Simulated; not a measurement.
# Sc4Ge8Rh4, PBE: a self-consistent calculation at fixed positions

Program: an electronic-structure code (development build), plane waves with its own PAW datasets. The cell is a known structure type with other elements put in, then strained and with its atoms displaced. It was generated, and needn't be a real material.

## Input

Lengths are in Å, energies in eV and positions fractional. Keys for the starting density, mixing and convergence are left out.

```yaml
crystal:
  lattice:
    - [6.518239, -0.002267, 0.00327]
    - [-0.00145, 4.165255, 0.003883]
    - [0.004947, 0.009182, 9.862064]
  atoms:
    - { symbol: Sc, position: [0.236028, 0.245498, 0.32051] }
    - { symbol: Sc, position: [0.25109, 0.754633, 0.818023] }
    - { symbol: Sc, position: [0.733584, 0.264768, 0.18162] }
    - { symbol: Sc, position: [0.757668, 0.742506, 0.680237] }
    - { symbol: Ge, position: [0.225351, 0.251204, 0.031425] }
    - { symbol: Ge, position: [0.266284, 0.762189, 0.523499] }
    - { symbol: Ge, position: [0.728351, 0.250019, 0.469848] }
    - { symbol: Ge, position: [0.769894, 0.751769, 0.970413] }
    - { symbol: Rh, position: [0.580278, 0.247341, 0.896773] }
    - { symbol: Rh, position: [0.914183, 0.753594, 0.401152] }
    - { symbol: Rh, position: [0.079612, 0.247906, 0.597983] }
    - { symbol: Rh, position: [0.414084, 0.749751, 0.099209] }
    - { symbol: Ge, position: [0.958068, 0.242588, 0.835924] }
    - { symbol: Ge, position: [0.540287, 0.740315, 0.339688] }
    - { symbol: Ge, position: [0.455925, 0.243438, 0.658262] }
    - { symbol: Ge, position: [0.037315, 0.749953, 0.156868] }
kpoints:
  mp_grid: { grid: [3, 4, 2], shift: [0.5, 0.0, 0.5] }
magnetization:
  spin_polarized: false
scf:
  occupations: { method: fermi_dirac }
  lower_state_search: "off"
hamiltonian:
  pseudopotentials: { kind: paw }
  xc: pbe
basis:
  ecutwfc: 420
```

## Result

- Free energy: -68526.3366 eV per cell, -4282.8960 eV per atom (its zero depends on the PAW datasets)
- Energy extrapolated to zero smearing: -68526.2898 eV per cell
- Valence electrons: 224
- k-points at the start of the run: 12
- Spin: not polarised

Electrons near each atom are the smooth valence density's integral over a sphere (radii in Å: Sc 1.40, Ge 1.40, Rh 1.40). The spheres may overlap, only waves up to 11 Å⁻¹ are summed, and the values aren't ionic charges.

| Atom | Electrons |
|---|---|
| Sc 1 | 9.54 |
| Sc 2 | 9.52 |
| Sc 3 | 9.54 |
| Sc 4 | 9.54 |
| Ge 5 | 13.20 |
| Ge 6 | 13.22 |
| Ge 7 | 13.23 |
| Ge 8 | 13.20 |
| Rh 9 | 16.48 |
| Rh 10 | 16.52 |
| Rh 11 | 16.52 |
| Rh 12 | 16.50 |
| Ge 13 | 13.23 |
| Ge 14 | 13.23 |
| Ge 15 | 13.21 |
| Ge 16 | 13.22 |

Long-wave Fourier components of the smooth valence density, as its integral over the cell times exp(-iG·r), in electrons:

| h k l | d, Å | Re | Im |
|---|---|---|---|
| 0 0 1 | 9.862 | -0.84 | -0.18 |
| 1 0 0 | 6.518 | 0.90 | 0.10 |
| 1 0 1 | 5.440 | -10.9 | 0.20 |
| 1 0 -1 | 5.435 | -10.1 | -0.93 |
| 0 0 2 | 4.931 | 19.6 | 0.38 |
| 0 1 0 | 4.165 | 1.22 | -0.01 |
| 1 0 2 | 3.934 | -25.8 | -1.50 |
| 1 0 -2 | 3.931 | 27.3 | -0.29 |
| 0 1 1 | 3.840 | 30.7 | 2.74 |
| 0 1 -1 | 3.834 | -32.2 | -1.15 |
| 1 -1 0 | 3.511 | 1.15 | -2.47 |
| 1 1 0 | 3.509 | 0.61 | -1.56 |
| 1 -1 -1 | 3.309 | 3.71 | 1.45 |
| 1 1 1 | 3.308 | -4.88 | 0.69 |

This state isn't known to be the ground state.
